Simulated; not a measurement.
# Ge2MoTe4, PBEsol with spin-orbit coupling: a self-consistent calculation at fixed positions

Program: an electronic-structure code (development build), plane waves with its own PAW datasets. The cell is a known structure type with other elements put in, then strained and with its atoms displaced. It was generated, and needn't be a real material.

## Input

Lengths are in Å, energies in eV and positions fractional. Keys for the starting density, mixing and convergence are left out.

```yaml
crystal:
  lattice:
    - [0.024467, 5.947895, -0.017439]
    - [5.83491, 0.024467, 0.035186]
    - [2.894508, 3.003616, -5.818648]
  atoms:
    - { symbol: Ge, position: [0.76905, 0.282571, 0.48875] }
    - { symbol: Mo, position: [0.972764, 0.014693, 0.988942], spin: 2, spin_axis: [0.4043, 0.41954, -0.81273] }
    - { symbol: Te, position: [0.372012, 0.396693, 0.736734] }
    - { symbol: Te, position: [0.601419, 0.08124, 0.27842] }
    - { symbol: Te, position: [0.884167, 0.881656, 0.734987] }
    - { symbol: Te, position: [0.113596, 0.625256, 0.31082] }
    - { symbol: Ge, position: [0.47054, 0.489299, 0.061191] }
kpoints:
  mp_grid: { grid: [4, 4, 3], shift: [0.0, 0.0, 0.5] }
magnetization:
  noncollinear: true
  spin_orbit: true
scf:
  occupations: { method: fermi_dirac, width: 0.0369 }
hamiltonian:
  pseudopotentials: { kind: paw_fr }
  xc: pbesol
basis:
  ecutwfc: 420
```

## Result

- Free energy: -41019.0800 eV per cell, -5859.8686 eV per atom (its zero depends on the PAW datasets)
- Energy extrapolated to zero smearing: -41019.0697 eV per cell
- Valence electrons: 106
- k-points at the start of the run: 48
- Spin: spinor wavefunctions
- Total spin moment of the cell: about (0.0, 0.0, 0.0) μB

Electrons near each atom are the smooth valence density's integral over a sphere (radii in Å: Ge 1.40, Mo 1.40, Te 1.40). The spheres may overlap, only waves up to 11 Å⁻¹ are summed, and the values aren't ionic charges. The spin moments are the program's own, under a smooth weight round each atom that overlaps its neighbours', so an atom can show some of a neighbour's spin and they needn't add up to the total.

| Atom | Electrons | Spin moment (x, y, z), μB |
|---|---|---|
| Ge 1 | 13.17 | 0.00, 0.00, 0.00 |
| Mo 2 | 12.72 | 0.01, 0.01, -0.01 |
| Te 3 | 14.17 | 0.00, 0.00, 0.00 |
| Te 4 | 14.26 | 0.00, 0.00, 0.00 |
| Te 5 | 14.25 | 0.00, 0.00, 0.00 |
| Te 6 | 14.27 | 0.00, 0.00, 0.00 |
| Ge 7 | 12.93 | 0.00, 0.00, 0.00 |

Long-wave Fourier components of the smooth valence density, as its integral over the cell times exp(-iG·r), in electrons:

| h k l | d, Å | Re | Im |
|---|---|---|---|
| 0 0 1 | 5.827 | 1.02 | -3.55 |
| 1 0 1 | 5.311 | -2.91 | -3.30 |
| 1 0 0 | 5.285 | 0.81 | 10.2 |
| 0 1 0 | 5.243 | -1.82 | -9.84 |
| 0 1 1 | 5.192 | 4.19 | 9.43 |
| 1 1 1 | 4.183 | 9.27 | 2.56 |
| 1 -1 0 | 4.148 | 9.62 | 5.27 |
| 1 1 0 | 3.405 | 25.6 | 40.4 |
| 1 -1 1 | 3.400 | 31.3 | 41.9 |
| 1 1 2 | 3.391 | 22.9 | -44.0 |
| 1 -1 -1 | 3.359 | 32.3 | -33.2 |
| 1 0 2 | 3.261 | 3.41 | 20.0 |
| 0 1 -1 | 3.252 | 1.95 | 4.61 |
| 1 0 -1 | 3.244 | -3.97 | -14.4 |

This state isn't known to be the ground state.
